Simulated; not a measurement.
# O3CrSm, r2SCAN with spin-orbit coupling: a self-consistent calculation at fixed positions

Program: an electronic-structure code (development build), plane waves with its own PAW datasets. The cell is a known structure type with other elements put in, at an estimated volume. It was generated, and needn't be a real material.

## Input

Lengths are in Å, energies in eV and positions fractional. Keys for the starting density, mixing and convergence are left out.

```yaml
crystal:
  lattice:
    - [3.831648, 0.0, 0.0]
    - [0.0, 3.831648, 0.0]
    - [0.0, 0.0, 3.831648]
  atoms:
    - { symbol: O, position: [0.5, 0.5, 0.0] }
    - { symbol: O, position: [0.0, 0.5, 0.5] }
    - { symbol: O, position: [0.5, 0.0, 0.5] }
    - { symbol: Cr, position: [0.5, 0.5, 0.5], spin: 3, spin_axis: [0.80515, 0.54679, -0.22971] }
    - { symbol: Sm, position: [0.0, 0.0, 0.0], spin: 5, spin_axis: [0.80515, 0.54679, -0.22971] }
kpoints:
  mp_grid: { grid: [5, 5, 5], shift: [0.0, 0.0, 0.0] }
magnetization:
  noncollinear: true
  spin_orbit: true
scf:
  occupations: { method: fermi_dirac }
hamiltonian:
  pseudopotentials: { kind: paw_fr }
  xc: r2scan
basis:
  ecutwfc: 500
```

## Result

- Free energy: -13335.0655 eV per cell, -2667.0131 eV per atom (its zero depends on the PAW datasets)
- Energy extrapolated to zero smearing: -13335.0117 eV per cell
- Valence electrons: 48
- k-points at the start of the run: 63
- Spin: spinor wavefunctions
- Total spin moment of the cell: about (6.4, 4.4, -1.8) μB

Electrons near each atom are the smooth valence density's integral over a sphere (radii in Å: O 0.95, Cr 1.40, Sm 1.40). The spheres may overlap, only waves up to 11 Å⁻¹ are summed, and the values aren't ionic charges. The spin moments are the program's own, under a smooth weight round each atom that overlaps its neighbours', so an atom can show some of a neighbour's spin and they needn't add up to the total.

| Atom | Electrons | Spin moment (x, y, z), μB |
|---|---|---|
| O 1 | 5.79 | 0.24, 0.17, -0.07 |
| O 2 | 5.78 | 0.23, 0.16, -0.07 |
| O 3 | 5.79 | 0.24, 0.17, -0.07 |
| Cr 4 | 14.70 | 1.85, 1.26, -0.53 |
| Sm 5 | 13.53 | 4.08, 2.77, -1.16 |

Long-wave Fourier components of the smooth valence density, as the integral over the cell of the density times exp(-iG·r), in electrons:

| h k l | d, Å | Re | Im |
|---|---|---|---|
| 0 0 1 | 3.832 | -5.14 | 0.00 |
| 0 1 0 | 3.832 | -5.14 | 0.00 |
| 1 0 0 | 3.832 | -5.15 | 0.00 |
| 0 1 1 | 2.709 | 12.2 | 0.00 |
| 0 1 -1 | 2.709 | 12.2 | 0.00 |
| 1 0 1 | 2.709 | 12.2 | 0.00 |
| 1 0 -1 | 2.709 | 12.2 | 0.00 |
| 1 1 0 | 2.709 | 12.2 | 0.00 |
| 1 -1 0 | 2.709 | 12.2 | 0.00 |
| 1 1 1 | 2.212 | 9.16 | 0.00 |
| 1 1 -1 | 2.212 | 9.18 | 0.00 |
| 1 -1 1 | 2.212 | 9.19 | 0.00 |
| 1 -1 -1 | 2.212 | 9.16 | 0.00 |
| 0 0 2 | 1.916 | 19.6 | 0.00 |

This state isn't known to be the ground state. An open f shell has many self-consistent states, and a run often ends in a higher one.
